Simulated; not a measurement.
# Be3S3Mg2B4, a composed functional: a self-consistent calculation at fixed positions

Program: an electronic-structure code (development build), plane waves with its own PAW datasets. The cell is a stack of two films. It was generated, and needn't be a real material.

## Input

Lengths are in Å, energies in eV and positions fractional. Keys for the starting density, mixing and convergence are left out.

```yaml
crystal:
  lattice:
    - [3.418007, -0.092775, -0.068024]
    - [0.924885, -2.994153, 0.015205]
    - [-0.270491, -0.146005, 13.387195]
  atoms:
    - { symbol: Be, position: [0.76055, 0.790773, 0.063225] }
    - { symbol: Be, position: [0.107167, 0.143774, 0.272323] }
    - { symbol: Be, position: [0.407883, 0.431197, 0.466849] }
    - { symbol: S, position: [0.076592, 0.089572, 0.124294] }
    - { symbol: S, position: [0.386916, 0.478269, 0.316868] }
    - { symbol: S, position: [0.745327, 0.778693, 0.511174] }
    - { symbol: Mg, position: [0.182119, 0.557848, 0.627052] }
    - { symbol: Mg, position: [0.179415, 0.042846, 0.827932] }
    - { symbol: B, position: [0.688276, 0.065767, 0.700705] }
    - { symbol: B, position: [0.70321, 0.546847, 0.89843] }
    - { symbol: B, position: [0.679443, 0.534474, 0.759584] }
    - { symbol: B, position: [0.701872, 0.042748, 0.968355] }
kpoints:
  mp_grid: { grid: [6, 6, 2], shift: [0.0, 0.5, 0.0] }
magnetization:
  spin_polarized: false
scf:
  occupations: { method: methfessel_paxton, width: 0.0112 }
  lower_state_search: "off"
hamiltonian:
  pseudopotentials: { kind: paw }
  xc: { exchange: { pbe: 0.81, b88: 0.19 }, correlation: pbe }
basis:
  ecutwfc: 420
```

## Result

- Free energy: -7455.0529 eV per cell, -621.2544 eV per atom (its zero depends on the PAW datasets)
- Energy extrapolated to zero smearing: -7455.0529 eV per cell
- Valence electrons: 56
- k-points at the start of the run: 36
- Spin: not polarised

Electrons near each atom are the smooth valence density's integral over a sphere (radii in Å: Be 1.31, S 1.32, Mg 1.40, B 1.15). The spheres may overlap, only waves up to 11 Å⁻¹ are summed, and the values aren't ionic charges.

| Atom | Electrons |
|---|---|
| Be 1 | 3.15 |
| Be 2 | 3.00 |
| Be 3 | 2.81 |
| S 4 | 5.64 |
| S 5 | 5.76 |
| S 6 | 5.76 |
| Mg 7 | 9.86 |
| Mg 8 | 9.75 |
| B 9 | 3.13 |
| B 10 | 3.05 |
| B 11 | 3.27 |
| B 12 | 3.10 |

Long-wave Fourier components of the smooth valence density, as its integral over the cell times exp(-iG·r), in electrons:

| h k l | d, Å | Re | Im |
|---|---|---|---|
| 0 0 1 | 13.377 | -2.09 | 11.6 |
| 0 0 2 | 6.688 | -4.21 | -1.33 |
| 0 0 3 | 4.459 | -2.69 | 2.99 |
| 0 0 4 | 3.344 | -7.70 | -7.81 |
| 1 0 0 | 3.236 | 4.24 | -7.71 |
| 1 0 -1 | 3.178 | -1.30 | -1.35 |
| 1 0 1 | 3.113 | 5.47 | 4.86 |
| 0 1 0 | 2.967 | 0.17 | 1.10 |
| 1 0 -2 | 2.966 | 0.35 | 12.0 |
| 0 1 1 | 2.911 | 8.57 | -3.82 |
| 0 1 -1 | 2.883 | 12.0 | -6.07 |
| 1 0 2 | 2.863 | -2.01 | 2.69 |
| 0 1 2 | 2.736 | 2.10 | 10.4 |
| 0 1 -2 | 2.689 | -4.42 | -2.84 |

This state isn't known to be the ground state.
